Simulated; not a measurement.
# O10RbNb3Sr2, a composed functional: a self-consistent calculation at fixed positions

Program: an electronic-structure code (development build), plane waves with its own PAW datasets. The cell is strained, with displaced atoms. It was generated, and needn't be a real material.

## Input

Lengths are in Å, energies in eV and positions fractional. Keys for the starting density, mixing and convergence are left out.

```yaml
crystal:
  lattice:
    - [3.9623907, -0.02243142, -0.01501622]
    - [-0.02243142, 3.97417518, 0.01346568]
    - [-0.05888269, 0.05280258, 15.64130728]
  atoms:
    - { symbol: O, position: [0.00100159, 0.49757273, 0.26454965] }
    - { symbol: O, position: [0.49594939, 0.00397364, 0.26286463] }
    - { symbol: O, position: [0.9900332, 0.49576475, 0.73457869] }
    - { symbol: O, position: [0.49676063, 0.00466411, 0.73616337] }
    - { symbol: O, position: [0.99708795, 0.99986463, 0.39858278] }
    - { symbol: O, position: [0.99277066, 0.99515226, 0.60107956] }
    - { symbol: Rb, position: [0.49556102, 0.50405651, 0.50095977] }
    - { symbol: O, position: [0.99603162, 0.49047915, 0.99900709] }
    - { symbol: O, position: [0.4951319, 0.00100828, 0.00147637] }
    - { symbol: Nb, position: [0.99924304, 0.99214988, 0.00286953] }
    - { symbol: Nb, position: [0.01191177, 0.01268671, 0.29072985] }
    - { symbol: Nb, position: [0.01317776, 0.00478748, 0.70988867] }
    - { symbol: Sr, position: [0.50892301, 0.50073982, 0.14538319] }
    - { symbol: Sr, position: [0.49935, 0.50369581, 0.85260853] }
    - { symbol: O, position: [0.99766082, 0.00166715, 0.12981515] }
    - { symbol: O, position: [0.99910946, 0.00664379, 0.87119784] }
kpoints:
  mp_grid: { grid: [5, 5, 2], shift: [0.0, 0.0, 0.5] }
magnetization:
  spin_polarized: false
scf:
  occupations: { method: methfessel_paxton, width: 0.1812 }
  lower_state_search: "off"
hamiltonian:
  pseudopotentials: { kind: paw }
  xc: { exchange: { rpw86: 0.22, slater: 0.78 }, correlation: pbe }
basis:
  ecutwfc: 420
```

## Result

- Free energy: -28918.8961 eV per cell, -1807.4310 eV per atom (its zero depends on the PAW datasets)
- Energy extrapolated to zero smearing: -28918.8961 eV per cell
- Valence electrons: 128
- k-points at the start of the run: 25
- Spin: not polarised

Electrons near each atom are the smooth valence density's integral over a sphere (radii in Å: O 0.95, Rb 1.40, Nb 1.40, Sr 1.40). The spheres may overlap, only waves up to 11 Å⁻¹ are summed, and the values aren't ionic charges.

| Atom | Electrons |
|---|---|
| O 1 | 5.69 |
| O 2 | 5.69 |
| O 3 | 5.69 |
| O 4 | 5.69 |
| O 5 | 5.77 |
| O 6 | 5.75 |
| Rb 7 | 7.41 |
| O 8 | 5.71 |
| O 9 | 5.72 |
| Nb 10 | 12.04 |
| Nb 11 | 12.41 |
| Nb 12 | 12.36 |
| Sr 13 | 8.00 |
| Sr 14 | 8.00 |
| O 15 | 5.62 |
| O 16 | 5.59 |

Long-wave Fourier components of the smooth valence density, as its integral over the cell times exp(-iG·r), in electrons:

| h k l | d, Å | Re | Im |
|---|---|---|---|
| 0 0 1 | 15.641 | 17.7 | -0.14 |
| 0 0 2 | 7.820 | -14.0 | -0.63 |
| 0 0 3 | 5.214 | 15.5 | -0.63 |
| 0 1 0 | 3.974 | 28.3 | -1.16 |
| 1 0 0 | 3.962 | 28.3 | -0.68 |
| 0 0 4 | 3.910 | 22.9 | -0.83 |
| 0 1 1 | 3.858 | 0.85 | -0.32 |
| 1 0 -1 | 3.848 | 1.11 | 0.66 |
| 0 1 -1 | 3.845 | 1.61 | 0.29 |
| 1 0 1 | 3.834 | 0.96 | 0.29 |
| 0 1 2 | 3.552 | -5.06 | 1.15 |
| 1 0 -2 | 3.545 | -5.88 | 0.87 |
| 0 1 -2 | 3.533 | -5.81 | 1.71 |
| 1 0 2 | 3.524 | -4.78 | 0.97 |

This state isn't known to be the ground state.
